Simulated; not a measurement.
# Pd6Si6La3, PBE: a self-consistent calculation at fixed positions

Program: an electronic-structure code (development build), plane waves with its own PAW datasets. The cell is a slab in vacuum. It was generated, and needn't be a real material.

## Input

Lengths are in Å, energies in eV and positions fractional. Keys for the starting density, mixing and convergence are left out.

```yaml
crystal:
  lattice:
    - [4.320609, 0.0, 0.0]
    - [-0.003223, 4.325701, 0.0]
    - [0.0, 0.0, 23.913997]
  atoms:
    - { symbol: Pd, position: [0.927233, 0.436979, 0.078957] }
    - { symbol: Pd, position: [0.419957, 0.938331, 0.291285] }
    - { symbol: Pd, position: [0.954276, 0.435744, 0.490563] }
    - { symbol: Pd, position: [0.428117, 0.923681, 0.078962] }
    - { symbol: Pd, position: [0.949884, 0.443968, 0.28671] }
    - { symbol: Pd, position: [0.438871, 0.95257, 0.491113] }
    - { symbol: Si, position: [0.44371, 0.423773, 0.026822] }
    - { symbol: Si, position: [0.937581, 0.9287, 0.235483] }
    - { symbol: Si, position: [0.455534, 0.422541, 0.438594] }
    - { symbol: Si, position: [0.945096, 0.909916, 0.127399] }
    - { symbol: Si, position: [0.448583, 0.4496, 0.338813] }
    - { symbol: Si, position: [0.929881, 0.929756, 0.549384] }
    - { symbol: La, position: [0.409171, 0.447785, 0.188771] }
    - { symbol: La, position: [0.929408, 0.936438, 0.392638] }
    - { symbol: La, position: [0.435838, 0.448269, 0.597247] }
kpoints:
  mp_grid: { grid: [4, 4, 1], shift: [0.5, 0.0, 0.0] }
magnetization:
  spin_polarized: false
scf:
  occupations: { method: fermi_dirac }
  lower_state_search: "off"
hamiltonian:
  pseudopotentials: { kind: paw }
  xc: pbe
basis:
  ecutwfc: 420
```

## Result

- Free energy: -64412.4695 eV per cell, -4294.1646 eV per atom (its zero depends on the PAW datasets)
- Energy extrapolated to zero smearing: -64412.3094 eV per cell
- Valence electrons: 165
- k-points at the start of the run: 8
- Spin: not polarised

Electrons near each atom are the smooth valence density's integral over a sphere (radii in Å: Pd 1.40, Si 1.40, La 1.40). The spheres may overlap, only waves up to 11 Å⁻¹ are summed, and the values aren't ionic charges.

| Atom | Electrons |
|---|---|
| Pd 1 | 17.42 |
| Pd 2 | 17.51 |
| Pd 3 | 17.44 |
| Pd 4 | 17.42 |
| Pd 5 | 17.51 |
| Pd 6 | 17.45 |
| Si 7 | 3.17 |
| Si 8 | 3.49 |
| Si 9 | 3.61 |
| Si 10 | 3.57 |
| Si 11 | 3.63 |
| Si 12 | 3.28 |
| La 13 | 8.20 |
| La 14 | 8.22 |
| La 15 | 8.15 |

Long-wave Fourier components of the smooth valence density, as the integral over the cell of the density times exp(-iG·r), in electrons:

| h k l | d, Å | Re | Im |
|---|---|---|---|
| 0 0 1 | 23.914 | -28.6 | -75.3 |
| 0 0 2 | 11.957 | 25.3 | -17.3 |
| 0 0 3 | 7.971 | -10.5 | -11.3 |
| 0 0 4 | 5.979 | 24.0 | -44.9 |
| 0 0 5 | 4.783 | -58.8 | -31.9 |
| 0 1 0 | 4.326 | -6.28 | -0.99 |
| 1 0 0 | 4.321 | -3.89 | -6.41 |
| 0 1 1 | 4.257 | -0.70 | 0.72 |
| 0 1 -1 | 4.257 | -4.63 | 2.12 |
| 1 0 1 | 4.252 | -3.74 | -2.38 |
| 1 0 -1 | 4.252 | 1.04 | 3.61 |
| 0 1 2 | 4.068 | -0.39 | 8.87 |
| 0 1 -2 | 4.068 | 3.83 | -11.4 |
| 1 0 2 | 4.064 | -3.94 | 10.2 |

This state isn't known to be the ground state.
